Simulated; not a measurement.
# SbSr2O6Co, a composed functional: a self-consistent calculation at fixed positions

Program: an electronic-structure code (development build), plane waves with its own PAW datasets. The cell is a crystal's, with a point defect. It was generated, and needn't be a real material.

## Input

Lengths are in Å, energies in eV and positions fractional. Keys for the starting density, mixing and convergence are left out.

```yaml
crystal:
  lattice:
    - [0.009254, 4.097072, 4.120657]
    - [4.104567, 0.021334, 4.108577]
    - [4.167088, 4.147513, -0.041187]
  atoms:
    - { symbol: Sb, position: [0.006746, 0.998831, 0.976793] }
    - { symbol: Sr, position: [0.260168, 0.294935, 0.203624] }
    - { symbol: Sr, position: [0.753518, 0.774771, 0.752842] }
    - { symbol: O, position: [0.781526, 0.203155, 0.271878] }
    - { symbol: O, position: [0.255165, 0.809158, 0.197531] }
    - { symbol: O, position: [0.231091, 0.757538, 0.773912] }
    - { symbol: O, position: [0.746185, 0.219554, 0.782601] }
    - { symbol: O, position: [0.256615, 0.28611, 0.773956] }
    - { symbol: O, position: [0.738707, 0.696132, 0.286115] }
    - { symbol: Co, position: [0.491655, 0.496185, 0.502321] }
kpoints:
  mp_grid: { grid: [4, 4, 4], shift: [0.0, 0.5, 0.0] }
magnetization:
  spin_polarized: false
scf:
  occupations: { method: gaussian, width: 0.0683 }
  lower_state_search: "off"
hamiltonian:
  pseudopotentials: { kind: paw }
  xc: { exchange: r2scan, correlation: pbe }
total_charge: 1
basis:
  ecutwfc: 500
```

## Result

- Free energy: -22162.1872 eV per cell, -2216.2187 eV per atom (its zero depends on the PAW datasets)
- Energy extrapolated to zero smearing: -22162.1699 eV per cell
- Valence electrons: 87
- k-points at the start of the run: 32
- Spin: not polarised

Electrons near each atom are the smooth valence density's integral over a sphere (radii in Å: Sb 1.40, Sr 1.40, O 0.95, Co 1.39). The spheres may overlap, only waves up to 11 Å⁻¹ are summed, and the values aren't ionic charges.

| Atom | Electrons |
|---|---|
| Sb 1 | 13.77 |
| Sr 2 | 7.94 |
| Sr 3 | 7.92 |
| O 4 | 5.58 |
| O 5 | 5.65 |
| O 6 | 5.77 |
| O 7 | 5.73 |
| O 8 | 5.62 |
| O 9 | 5.58 |
| Co 10 | 16.61 |

Long-wave Fourier components of the smooth valence density, as its integral over the cell times exp(-iG·r), in electrons:

| h k l | d, Å | Re | Im |
|---|---|---|---|
| 0 0 1 | 4.824 | 1.47 | 2.43 |
| 1 1 1 | 4.760 | -7.66 | 0.89 |
| 1 0 0 | 4.745 | -2.62 | -1.31 |
| 0 1 0 | 4.727 | -2.15 | -0.29 |
| 1 1 0 | 4.135 | 23.1 | 3.20 |
| 0 1 1 | 4.130 | 22.2 | 1.36 |
| 1 0 1 | 4.111 | 22.5 | -3.87 |
| 1 0 -1 | 2.941 | 20.4 | -5.73 |
| 1 1 2 | 2.939 | 19.9 | 1.86 |
| 0 1 -1 | 2.925 | 21.6 | -2.37 |
| 2 1 1 | 2.905 | 20.8 | 0.82 |
| 1 2 1 | 2.904 | 21.1 | -2.05 |
| 1 -1 0 | 2.889 | 20.9 | 1.76 |
| 0 1 2 | 2.512 | -3.78 | 2.00 |

This state isn't known to be the ground state.
